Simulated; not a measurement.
# O6Ba2MoCo, a composed functional +U: a self-consistent calculation at fixed positions

Program: an electronic-structure code (development build), plane waves with its own PAW datasets. The cell is a slab in vacuum. It was generated, and needn't be a real material.

## Input

Lengths are in Å, energies in eV and positions fractional. Keys for the starting density, mixing and convergence are left out.

```yaml
crystal:
  lattice:
    - [5.732281, 0.0, 0.0]
    - [2.834612, -4.971427, 0.0]
    - [0.0, 0.0, 20.52854552]
  atoms:
    - { symbol: O, position: [0.556268, 0.542077, 0.58594241] }
    - { symbol: O, position: [0.412471, 0.850358, 0.47279069] }
    - { symbol: O, position: [0.855623, 0.877557, 0.47464909] }
    - { symbol: O, position: [0.052228, 0.536455, 0.58426546] }
    - { symbol: O, position: [0.870152, 0.376098, 0.47839492] }
    - { symbol: O, position: [0.559144, 0.02604, 0.58243404] }
    - { symbol: Ba, position: [0.369967, 0.39296, 0.47211883] }
    - { symbol: Ba, position: [0.056729, 0.0337, 0.58498387] }
    - { symbol: Mo, position: [0.728035, 0.687858, 0.53407564], spin: 2.0 }
    - { symbol: Co, position: [0.041708, 0.032154, 0.41405759], spin: 3.0 }
kpoints:
  mp_grid: { grid: [4, 4, 1], shift: [0.5, 0.5, 0.0] }
magnetization:
  spin_polarized: true
scf:
  occupations: { method: fermi_dirac, width: 0.0239 }
hamiltonian:
  pseudopotentials: { kind: paw }
  xc: { exchange: rpbe, correlation: lda }
  hubbard:
    projectors: all-electron-ortho-atomic
    sites: [{ species: Co, l: d, u: 6.72, j: 0.97 }]
efield:
  axis: 3
  dipole_correction: true
basis:
  ecutwfc: 420
```

## Result

- Free energy: -25682.3360 eV per cell, -2568.2336 eV per atom (its zero depends on the PAW datasets)
- Energy extrapolated to zero smearing: -25682.3359 eV per cell
- Valence electrons: 87
- k-points at the start of the run: 8
- Spin: collinear
- Total spin moment of the cell: about 3.0 μB

Electrons near each atom are the smooth valence density's integral over a sphere (radii in Å: O 0.95, Ba 1.40, Mo 1.40, Co 1.39). The spheres may overlap, only waves up to 11 Å⁻¹ are summed, and the values aren't ionic charges. The spin moments are the program's own, from other spheres that don't overlap.

| Atom | Electrons | Spin moment, μB |
|---|---|---|
| O 1 | 5.65 | -0.01 |
| O 2 | 5.68 | 0.02 |
| O 3 | 5.70 | 0.01 |
| O 4 | 5.65 | -0.01 |
| O 5 | 5.74 | 0.02 |
| O 6 | 5.63 | -0.04 |
| Ba 7 | 7.39 | 0.00 |
| Ba 8 | 7.37 | 0.00 |
| Mo 9 | 13.50 | 0.01 |
| Co 10 | 15.84 | 2.58 |

Eigenvalues of the Hubbard occupation matrices (spin up; spin down):

- Co 10 3d: 0.99 0.99 1.00 1.00 1.00; 0.04 0.08 0.10 0.99 1.00

Long-wave Fourier components of the smooth valence density, as its integral over the cell times exp(-iG·r), in electrons:

| h k l | d, Å | Re | Im |
|---|---|---|---|
| 0 0 1 | 20.529 | -79.1 | 3.90 |
| 0 0 2 | 10.264 | 58.0 | -5.91 |
| 0 0 3 | 6.843 | -30.7 | 5.00 |
| 0 0 4 | 5.132 | 5.26 | -1.51 |
| 1 0 0 | 4.980 | 11.6 | 7.60 |
| 0 1 0 | 4.971 | 9.59 | 7.95 |
| 1 1 0 | 4.952 | 3.86 | -12.0 |
| 1 0 1 | 4.839 | -13.7 | -14.7 |
| 1 0 -1 | 4.839 | -5.40 | -1.10 |
| 0 1 1 | 4.832 | -11.2 | -15.8 |
| 0 1 -1 | 4.832 | -3.98 | -0.19 |
| 1 1 1 | 4.814 | -3.73 | 2.44 |
| 1 1 -1 | 4.814 | -0.50 | 19.2 |
| 1 0 2 | 4.480 | 11.6 | 20.1 |

This state isn't known to be the ground state.
